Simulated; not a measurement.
# Fe4Na4O8, PBE +U: a self-consistent calculation at fixed positions

Program: an electronic-structure code (development build), plane waves with its own PAW datasets. The cell matches entry 1008191 of the Crystallography Open Database, at 1.039 times its volume per atom.

## Input

Lengths are in Å, energies in eV and positions fractional. Keys for the starting density, mixing and convergence are left out.

```yaml
crystal:
  lattice:
    - [5.74543417, 0.0, 0.0]
    - [0.0, 7.22838827, 0.0]
    - [0.0, 0.0, 5.44661487]
  atoms:
    - { symbol: Fe, position: [0.062, 0.13, 0.0], spin: 4.0 }
    - { symbol: Fe, position: [0.938, 0.87, 0.5], spin: -4.0 }
    - { symbol: Fe, position: [0.438, 0.63, 0.5], spin: 4.0 }
    - { symbol: Fe, position: [0.562, 0.37, 0.0], spin: -4.0 }
    - { symbol: Na, position: [0.416, 0.151, 0.489] }
    - { symbol: Na, position: [0.584, 0.849, 0.989] }
    - { symbol: Na, position: [0.084, 0.651, 0.989] }
    - { symbol: Na, position: [0.916, 0.349, 0.489] }
    - { symbol: O, position: [0.043, 0.084, 0.339] }
    - { symbol: O, position: [0.957, 0.916, 0.839] }
    - { symbol: O, position: [0.457, 0.584, 0.839] }
    - { symbol: O, position: [0.543, 0.416, 0.339] }
    - { symbol: O, position: [0.38, 0.153, 0.927] }
    - { symbol: O, position: [0.62, 0.847, 0.427] }
    - { symbol: O, position: [0.12, 0.653, 0.427] }
    - { symbol: O, position: [0.88, 0.347, 0.927] }
kpoints:
  mp_grid: { grid: [3, 3, 4], shift: [0.5, 0.0, 0.0] }
magnetization:
  spin_polarized: true
scf:
  occupations: { method: fermi_dirac }
hamiltonian:
  pseudopotentials: { kind: paw }
  xc: pbe
  hubbard:
    projectors: all-electron-ortho-atomic
    sites: [{ species: Fe, l: d, u_eff: 2.31 }]
basis:
  ecutwfc: 420
```

## Result

- Free energy: -28406.8306 eV per cell, -1775.4269 eV per atom (its zero depends on the PAW datasets)
- Energy extrapolated to zero smearing: -28406.8305 eV per cell
- Valence electrons: 148
- k-points at the start of the run: 14
- Spin: collinear
- Total spin moment of the cell: about 0.0 μB

Electrons near each atom are the smooth valence density's integral over a sphere (radii in Å: Fe 1.40, Na 1.40, O 0.95). The spheres may overlap, only waves up to 11 Å⁻¹ are summed, and the values aren't ionic charges. The spin moments are the program's own, from other spheres that don't overlap.

| Atom | Electrons | Spin moment, μB |
|---|---|---|
| Fe 1 | 16.17 | 3.50 |
| Fe 2 | 16.17 | -3.50 |
| Fe 3 | 16.17 | 3.50 |
| Fe 4 | 16.17 | -3.50 |
| Na 5 | 8.40 | 0.00 |
| Na 6 | 8.40 | 0.00 |
| Na 7 | 8.40 | 0.00 |
| Na 8 | 8.40 | 0.00 |
| O 9 | 5.71 | 0.00 |
| O 10 | 5.71 | 0.00 |
| O 11 | 5.71 | 0.00 |
| O 12 | 5.71 | 0.00 |
| O 13 | 5.67 | 0.02 |
| O 14 | 5.67 | -0.02 |
| O 15 | 5.67 | 0.02 |
| O 16 | 5.67 | -0.02 |

Long-wave Fourier components of the smooth valence density, as its integral over the cell times exp(-iG·r), in electrons:

| h k l | d, Å | Re | Im |
|---|---|---|---|
| 1 1 0 | 4.498 | 27.3 | 0.00 |
| 1 -1 0 | 4.498 | 27.3 | 0.00 |
| 0 1 1 | 4.350 | -3.10 | -23.9 |
| 0 1 -1 | 4.350 | 3.10 | -23.9 |
| 0 2 0 | 3.614 | -9.17 | 0.00 |
| 1 1 1 | 3.468 | -1.03 | -8.73 |
| 1 1 -1 | 3.468 | 1.03 | -8.73 |
| 1 -1 1 | 3.468 | -1.03 | -8.73 |
| 1 -1 -1 | 3.468 | 1.03 | -8.73 |
| 1 2 0 | 3.059 | -46.2 | 0.00 |
| 1 -2 0 | 3.059 | 46.2 | 0.00 |
| 2 0 0 | 2.873 | 60.3 | 0.00 |
| 0 0 2 | 2.723 | 70.5 | 32.4 |
| 2 1 0 | 2.670 | 5.99 | 0.00 |

This state isn't known to be the ground state.
